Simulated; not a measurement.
# BaNa2P2O8, a composed functional: a self-consistent calculation at fixed positions

Program: an electronic-structure code (development build), plane waves with its own PAW datasets. The cell is a known structure type with other elements put in, at an estimated volume, with no exact symmetry. It was generated, and needn't be a real material.

## Input

Lengths are in Å, energies in eV and positions fractional. Keys for the starting density, mixing and convergence are left out.

```yaml
crystal:
  lattice:
    - [5.0314197, -0.04588786, -0.04695105]
    - [-2.55545006, 4.28134132, 0.00653732]
    - [-2.6037867, 1.41123431, 8.32044658]
  atoms:
    - { symbol: Ba, position: [0.058092, 0.009956, 0.015617] }
    - { symbol: Na, position: [0.171701, 0.820558, 0.522743] }
    - { symbol: Na, position: [0.826794, 0.16806, 0.4874] }
    - { symbol: P, position: [0.566871, 0.405354, 0.738638] }
    - { symbol: P, position: [0.45746, 0.630101, 0.279834] }
    - { symbol: O, position: [0.634524, 0.374629, 0.914117] }
    - { symbol: O, position: [0.37025, 0.648841, 0.085354] }
    - { symbol: O, position: [0.583717, 0.190215, 0.651912] }
    - { symbol: O, position: [0.832214, 0.739142, 0.656377] }
    - { symbol: O, position: [0.253207, 0.458371, 0.655776] }
    - { symbol: O, position: [0.449839, 0.887899, 0.353896] }
    - { symbol: O, position: [0.146354, 0.262711, 0.330772] }
    - { symbol: O, position: [0.750552, 0.596337, 0.335337] }
kpoints:
  mp_grid: { grid: [4, 4, 2], shift: [0.5, 0.0, 0.0] }
magnetization:
  spin_polarized: false
scf:
  occupations: { method: methfessel_paxton, width: 0.1493 }
  lower_state_search: "off"
hamiltonian:
  pseudopotentials: { kind: paw }
  xc: { exchange: slater, correlation: pbe }
basis:
  ecutwfc: 420
```

## Result

- Free energy: -14430.7446 eV per cell, -1110.0573 eV per atom (its zero depends on the PAW datasets)
- Energy extrapolated to zero smearing: -14430.7327 eV per cell
- Valence electrons: 86
- k-points at the start of the run: 16
- Spin: not polarised

Electrons near each atom are the smooth valence density's integral over a sphere (radii in Å: Ba 1.40, Na 1.40, P 1.39, O 0.95). The spheres may overlap, only waves up to 11 Å⁻¹ are summed, and the values aren't ionic charges.

| Atom | Electrons |
|---|---|
| Ba 1 | 7.26 |
| Na 2 | 8.90 |
| Na 3 | 8.95 |
| P 4 | 9.34 |
| P 5 | 8.50 |
| O 6 | 5.86 |
| O 7 | 5.68 |
| O 8 | 5.75 |
| O 9 | 5.63 |
| O 10 | 5.65 |
| O 11 | 5.70 |
| O 12 | 5.53 |
| O 13 | 5.82 |

Long-wave Fourier components of the smooth valence density, as its integral over the cell times exp(-iG·r), in electrons:

| h k l | d, Å | Re | Im |
|---|---|---|---|
| 0 0 1 | 8.301 | -18.9 | -0.53 |
| 1 -1 -1 | 4.310 | -1.92 | -1.36 |
| 1 0 0 | 4.220 | -3.79 | -0.04 |
| 0 1 0 | 4.202 | -2.70 | 1.02 |
| 0 0 2 | 4.151 | 7.52 | -1.90 |
| 1 -1 0 | 4.105 | 1.51 | -1.25 |
| 1 0 -1 | 4.086 | 1.55 | -2.05 |
| 0 1 1 | 4.019 | 2.03 | -3.74 |
| 1 -1 -2 | 3.595 | -12.0 | -1.06 |
| 0 1 -1 | 3.528 | -11.8 | 2.17 |
| 1 0 1 | 3.504 | -10.8 | -2.75 |
| 1 0 -2 | 3.285 | 17.1 | -0.38 |
| 1 -1 1 | 3.264 | 19.7 | -2.54 |
| 0 1 2 | 3.224 | 18.0 | 1.14 |

This state isn't known to be the ground state.
